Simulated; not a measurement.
# PbNiF6, a composed functional: a self-consistent calculation at fixed positions

Program: an electronic-structure code (development build), plane waves with its own PAW datasets. The cell is strained, with displaced atoms. It was generated, and needn't be a real material.

## Input

Lengths are in Å, energies in eV and positions fractional. Keys for the starting density, mixing and convergence are left out.

```yaml
crystal:
  lattice:
    - [2.562175, 4.579418, 0.052767]
    - [-2.590808, 4.595949, 0.197763]
    - [-0.120331, -2.928893, 4.552292]
  atoms:
    - { symbol: Pb, position: [0.537703, 0.535273, 0.539819] }
    - { symbol: Ni, position: [0.985504, 0.972022, 0.976839] }
    - { symbol: F, position: [0.221284, 0.610864, 0.751291] }
    - { symbol: F, position: [0.916164, 0.234382, 0.742524] }
    - { symbol: F, position: [0.616858, 0.863991, 0.728945] }
    - { symbol: F, position: [0.761801, 0.350104, 0.220536] }
    - { symbol: F, position: [0.124872, 0.724987, 0.244092] }
    - { symbol: F, position: [0.388472, 0.056425, 0.234658] }
kpoints:
  mp_grid: { grid: [3, 3, 2], shift: [0, 0, 0] }
magnetization:
  spin_polarized: false
scf:
  occupations: { method: fermi_dirac }
hamiltonian:
  pseudopotentials: { kind: paw }
  xc:
    exchange: pbe
    correlation: pbe
    exx: { coeff: 0.451, omega: 0.221 }
basis:
  ecutwfc: 420
```

## Result

The hybrid ran on the mesh above. Its free energy and density were then corrected to a 4×4×4 mesh, by adding the change that a PBE run showed between the two meshes.

- Free energy: -22593.6394 eV per cell, -2824.2049 eV per atom (its zero depends on the PAW datasets)
- Valence electrons: 74
- k-points at the start of the run: 10
- Spin: not polarised

Electrons near each atom are the smooth valence density's integral over a sphere (radii in Å: Pb 1.40, Ni 1.38, F 0.96). The spheres may overlap, only waves up to 11 Å⁻¹ are summed, and the values aren't ionic charges.

| Atom | Electrons |
|---|---|
| Pb 1 | 12.55 |
| Ni 2 | 17.64 |
| F 3 | 6.76 |
| F 4 | 6.80 |
| F 5 | 6.96 |
| F 6 | 6.76 |
| F 7 | 6.78 |
| F 8 | 6.72 |

Long-wave Fourier components of the smooth valence density, as its integral over the cell times exp(-iG·r), in electrons:

| h k l | d, Å | Re | Im |
|---|---|---|---|
| 0 0 1 | 4.625 | 6.58 | 4.54 |
| 0 1 0 | 4.375 | 6.77 | 6.18 |
| 1 1 -1 | 4.282 | 7.52 | 5.21 |
| 1 0 0 | 4.236 | 7.79 | 2.43 |
| 1 1 0 | 3.924 | 25.3 | -1.57 |
| 1 0 -1 | 3.801 | 26.9 | -2.69 |
| 0 1 -1 | 3.648 | 25.5 | 0.92 |
| 0 1 1 | 2.853 | 15.1 | -1.30 |
| 1 0 1 | 2.714 | 15.5 | 1.22 |
| 1 1 -2 | 2.695 | 18.7 | 0.55 |
| 1 2 -1 | 2.632 | 6.37 | -1.52 |
| 2 1 -1 | 2.622 | 3.09 | -1.09 |
| 1 -1 0 | 2.573 | 2.08 | 1.68 |
| 1 1 1 | 2.434 | 6.89 | 6.97 |

This state isn't known to be the ground state.
